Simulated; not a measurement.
# O2La, PBE: a self-consistent calculation at fixed positions

Program: an electronic-structure code (development build), plane waves with its own PAW datasets. The cell is a crystal's, with a point defect. It was generated, and needn't be a real material.

## Input

Lengths are in Å, energies in eV and positions fractional. Keys for the starting density, mixing and convergence are left out.

```yaml
crystal:
  lattice:
    - [-0.001605, 3.538234, -0.00754]
    - [3.566787, -0.001605, -0.02636]
    - [1.805587, 1.774892, -3.100244]
  atoms:
    - { symbol: O, position: [0.208889, 0.817154, 0.556032] }
    - { symbol: O, position: [0.833518, 0.217011, 0.465585] }
    - { symbol: La, position: [0.001541, 0.935548, 0.074115] }
kpoints:
  mp_grid: { grid: [6, 6, 6], shift: [0.0, 0.0, 0.0] }
magnetization:
  spin_polarized: false
scf:
  occupations: { method: tetrahedron }
hamiltonian:
  pseudopotentials: { kind: paw }
  xc: pbe
basis:
  ecutwfc: 420
```

## Result

- Free energy: -7385.3179 eV per cell, -2461.7726 eV per atom (its zero depends on the PAW datasets)
- Valence electrons: 23
- k-points at the start of the run: 112
- Spin: not polarised

Electrons near each atom are the smooth valence density's integral over a sphere (radii in Å: O 0.95, La 1.40). The spheres may overlap, only waves up to 11 Å⁻¹ are summed, and the values aren't ionic charges.

| Atom | Electrons |
|---|---|
| O 1 | 5.71 |
| O 2 | 5.72 |
| La 3 | 8.77 |

Long-wave Fourier components of the smooth valence density, as its integral over the cell times exp(-iG·r), in electrons:

| h k l | d, Å | Re | Im |
|---|---|---|---|
| 0 1 1 | 3.107 | -0.69 | 0.62 |
| 0 0 1 | 3.083 | -4.93 | -1.34 |
| 1 0 1 | 3.075 | 2.95 | -1.80 |
| 0 1 0 | 3.068 | 6.75 | 1.39 |
| 1 0 0 | 3.063 | 7.78 | -0.50 |
| 1 -1 0 | 2.513 | -3.46 | -1.01 |
| 1 1 1 | 2.511 | -4.39 | 2.12 |
| 1 1 2 | 1.960 | 5.92 | -2.55 |
| 1 -1 -1 | 1.955 | 4.57 | 0.20 |
| 1 -1 1 | 1.941 | 6.18 | -1.48 |
| 1 1 0 | 1.934 | 6.61 | -0.88 |
| 0 1 2 | 1.792 | 4.57 | -1.35 |
| 0 2 1 | 1.783 | 3.81 | -0.62 |
| 1 0 2 | 1.781 | -0.36 | -0.41 |

This state isn't known to be the ground state.
